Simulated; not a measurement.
# SbNaF5, a composed functional: a self-consistent calculation at fixed positions

Program: an electronic-structure code (development build), plane waves with its own PAW datasets. The cell is a crystal's, with a point defect. It was generated, and needn't be a real material.

## Input

Lengths are in Å, energies in eV and positions fractional. Keys for the starting density, mixing and convergence are left out.

```yaml
crystal:
  lattice:
    - [-0.000197, 4.142004, 4.141982]
    - [4.142147, -0.000201, 4.141986]
    - [4.141984, 4.141845, -3.9e-05]
  atoms:
    - { symbol: Sb, position: [0.001286, 0.016071, 0.998784] }
    - { symbol: Na, position: [0.490186, 0.502253, 0.518231] }
    - { symbol: F, position: [0.775021, 0.224489, 0.236107] }
    - { symbol: F, position: [0.210516, 0.784116, 0.218379] }
    - { symbol: F, position: [0.220231, 0.774322, 0.780841] }
    - { symbol: F, position: [0.228332, 0.237112, 0.765997] }
    - { symbol: F, position: [0.771728, 0.765654, 0.233281] }
kpoints:
  mp_grid: { grid: [2, 2, 2], shift: [0, 0, 0] }
magnetization:
  spin_polarized: false
scf:
  occupations: { method: gaussian, width: 0.0156 }
hamiltonian:
  pseudopotentials: { kind: paw }
  xc:
    exchange: pbe
    correlation: pbe
    exx: { coeff: 0.136, omega: 0.111 }
basis:
  ecutwfc: 420
```

## Result

The hybrid ran on the mesh above. Its free energy and density were then corrected to a 4×4×4 mesh, by adding the change that a PBE run showed between the two meshes.

- Free energy: -12015.7792 eV per cell, -1716.5399 eV per atom (its zero depends on the PAW datasets)
- Valence electrons: 59
- k-points at the start of the run: 8
- Spin: not polarised

Electrons near each atom are the smooth valence density's integral over a sphere (radii in Å: Sb 1.40, Na 1.40, F 0.96). The spheres may overlap, only waves up to 11 Å⁻¹ are summed, and the values aren't ionic charges.

| Atom | Electrons |
|---|---|
| Sb 1 | 14.38 |
| Na 2 | 8.34 |
| F 3 | 6.79 |
| F 4 | 6.84 |
| F 5 | 6.77 |
| F 6 | 6.79 |
| F 7 | 6.73 |

Long-wave Fourier components of the smooth valence density, as its integral over the cell times exp(-iG·r), in electrons:

| h k l | d, Å | Re | Im |
|---|---|---|---|
| 0 1 0 | 4.783 | 8.21 | 5.32 |
| 1 0 0 | 4.783 | 9.29 | -6.72 |
| 0 0 1 | 4.783 | 8.18 | -5.47 |
| 1 1 1 | 4.783 | 8.37 | -6.88 |
| 0 1 1 | 4.142 | 24.6 | -1.51 |
| 1 0 1 | 4.142 | 37.3 | -3.39 |
| 1 1 0 | 4.142 | 24.4 | -0.24 |
| 1 -1 0 | 2.929 | 10.8 | -1.05 |
| 1 0 -1 | 2.929 | -0.40 | 0.62 |
| 1 2 1 | 2.929 | -0.67 | -1.68 |
| 0 1 -1 | 2.929 | 10.2 | 2.56 |
| 2 1 1 | 2.929 | 10.6 | -3.53 |
| 1 1 2 | 2.929 | 10.5 | -3.30 |
| 1 -1 -1 | 2.498 | -0.22 | -5.49 |

This state isn't known to be the ground state.
